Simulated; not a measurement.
# Cu2Cr4S8, r2SCAN: a self-consistent calculation at fixed positions

Program: an electronic-structure code (development build), plane waves with its own PAW datasets. The cell is a known structure type with other elements put in, at an estimated volume. It was generated, and needn't be a real material.

## Input

Lengths are in Å, energies in eV and positions fractional. Keys for the starting density, mixing and convergence are left out.

```yaml
crystal:
  lattice:
    - [0.0, 4.99939352, 4.99939352]
    - [4.99939352, 0.0, 4.99939352]
    - [4.99939352, 4.99939352, 0.0]
  atoms:
    - { symbol: Cu, position: [0.0, 0.0, 0.0] }
    - { symbol: Cu, position: [0.25, 0.25, 0.25] }
    - { symbol: Cr, position: [0.625, 0.625, 0.625] }
    - { symbol: Cr, position: [0.125, 0.625, 0.625] }
    - { symbol: Cr, position: [0.625, 0.625, 0.125] }
    - { symbol: Cr, position: [0.625, 0.125, 0.625] }
    - { symbol: S, position: [0.385, 0.385, 0.385] }
    - { symbol: S, position: [0.405, 0.865, 0.865] }
    - { symbol: S, position: [0.385, 0.385, 0.845] }
    - { symbol: S, position: [0.865, 0.405, 0.865] }
    - { symbol: S, position: [0.845, 0.385, 0.385] }
    - { symbol: S, position: [0.865, 0.865, 0.865] }
    - { symbol: S, position: [0.385, 0.845, 0.385] }
    - { symbol: S, position: [0.865, 0.865, 0.405] }
kpoints:
  mp_grid: { grid: [3, 3, 3], shift: [0.0, 0.0, 0.0] }
magnetization:
  spin_polarized: false
scf:
  occupations: { method: cold, width: 0.0143 }
  lower_state_search: "off"
hamiltonian:
  pseudopotentials: { kind: paw }
  xc: r2scan
basis:
  ecutwfc: 500
```

## Result

- Free energy: -34044.5683 eV per cell, -2431.7549 eV per atom (its zero depends on the PAW datasets)
- Energy extrapolated to zero smearing: -34044.5680 eV per cell
- Valence electrons: 142
- k-points at the start of the run: 4
- Spin: not polarised

Electrons near each atom are the smooth valence density's integral over a sphere (radii in Å: Cu 1.40, Cr 1.40, S 1.32). The spheres may overlap, only waves up to 11 Å⁻¹ are summed, and the values aren't ionic charges.

| Atom | Electrons |
|---|---|
| Cu 1 | 18.59 |
| Cu 2 | 18.59 |
| Cr 3 | 13.42 |
| Cr 4 | 13.42 |
| Cr 5 | 13.42 |
| Cr 6 | 13.42 |
| S 7 | 5.42 |
| S 8 | 5.42 |
| S 9 | 5.42 |
| S 10 | 5.42 |
| S 11 | 5.42 |
| S 12 | 5.42 |
| S 13 | 5.42 |
| S 14 | 5.42 |

Long-wave Fourier components of the smooth valence density, as its integral over the cell times exp(-iG·r), in electrons:

| h k l | d, Å | Re | Im |
|---|---|---|---|
| 0 0 1 | 5.773 | -2.42 | 2.42 |
| 0 1 0 | 5.773 | -2.42 | 2.42 |
| 1 0 0 | 5.773 | -2.42 | 2.42 |
| 1 1 1 | 5.773 | -2.42 | -2.42 |
| 0 1 -1 | 3.535 | 31.4 | 0.00 |
| 1 0 -1 | 3.535 | 31.4 | 0.00 |
| 1 1 2 | 3.535 | 31.4 | 0.00 |
| 1 2 1 | 3.535 | 31.4 | 0.00 |
| 1 -1 0 | 3.535 | 31.4 | 0.00 |
| 2 1 1 | 3.535 | 31.4 | 0.00 |
| 0 1 2 | 3.015 | 27.3 | 27.3 |
| 0 2 1 | 3.015 | 27.3 | 27.3 |
| 1 0 2 | 3.015 | 27.3 | 27.3 |
| 1 1 -1 | 3.015 | 27.3 | -27.3 |

This state isn't known to be the ground state.
